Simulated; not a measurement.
# O3TiLa, a composed functional +U: a self-consistent calculation at fixed positions

Program: an electronic-structure code (development build), plane waves with its own PAW datasets. The cell is a slab in vacuum. It was generated, and needn't be a real material.

## Input

Lengths are in Å, energies in eV and positions fractional. Keys for the starting density, mixing and convergence are left out.

```yaml
crystal:
  lattice:
    - [3.952852, 0.0, 0.0]
    - [0.004557, -4.025858, 0.0]
    - [0.0, 0.0, 19.14679618]
  atoms:
    - { symbol: O, position: [0.488739, 0.011638, 0.44432711] }
    - { symbol: O, position: [0.959692, 0.498657, 0.4439385] }
    - { symbol: O, position: [0.489746, 0.522752, 0.5560615] }
    - { symbol: Ti, position: [0.492276, 0.470228, 0.44598032] }
    - { symbol: La, position: [0.990902, 0.014954, 0.5503362] }
kpoints:
  mp_grid: { grid: [5, 5, 1], shift: [0.0, 0.0, 0.0] }
magnetization:
  spin_polarized: false
scf:
  occupations: { method: fermi_dirac }
  lower_state_search: "off"
hamiltonian:
  pseudopotentials: { kind: paw }
  xc: { exchange: b88, correlation: none }
  hubbard:
    projectors: all-electron-ortho-atomic
    sites: [{ species: Ti, l: d, u: 7.21, j: 0.53 }]
efield:
  axis: 3
  dipole_correction: true
basis:
  ecutwfc: 420
```

## Result

- Free energy: -10352.8573 eV per cell, -2070.5715 eV per atom (its zero depends on the PAW datasets)
- Energy extrapolated to zero smearing: -10352.7932 eV per cell
- Valence electrons: 41
- k-points at the start of the run: 13
- Spin: not polarised

Electrons near each atom are the smooth valence density's integral over a sphere (radii in Å: O 0.95, Ti 1.40, La 1.40). The spheres may overlap, only waves up to 11 Å⁻¹ are summed, and the values aren't ionic charges.

| Atom | Electrons |
|---|---|
| O 1 | 5.71 |
| O 2 | 5.72 |
| O 3 | 5.57 |
| Ti 4 | 11.45 |
| La 5 | 8.06 |

Eigenvalues of the Hubbard occupation matrices (for one spin):

- Ti 4 3d: 0.11 0.14 0.17 0.28 0.35

Long-wave Fourier components of the smooth valence density, as its integral over the cell times exp(-iG·r), in electrons:

| h k l | d, Å | Re | Im |
|---|---|---|---|
| 0 0 1 | 19.147 | -38.0 | -2.67 |
| 0 0 2 | 9.573 | 30.0 | 5.15 |
| 0 0 3 | 6.382 | -18.8 | -7.02 |
| 0 0 4 | 4.787 | 6.86 | 7.90 |
| 0 1 0 | 4.026 | -7.71 | -1.83 |
| 1 0 0 | 3.953 | -7.99 | 0.52 |
| 0 1 1 | 3.940 | 6.43 | 4.34 |
| 0 1 -1 | 3.940 | 7.96 | -0.91 |
| 1 0 1 | 3.871 | 7.68 | 2.14 |
| 1 0 -1 | 3.871 | 7.25 | -3.12 |
| 0 0 5 | 3.829 | 3.92 | -7.69 |
| 0 1 2 | 3.711 | -4.34 | -6.16 |
| 0 1 -2 | 3.711 | -7.15 | 3.37 |
| 1 0 2 | 3.654 | -6.37 | -4.37 |

A later search on this cell and these settings reached a lower state, so the state above isn't the ground state.
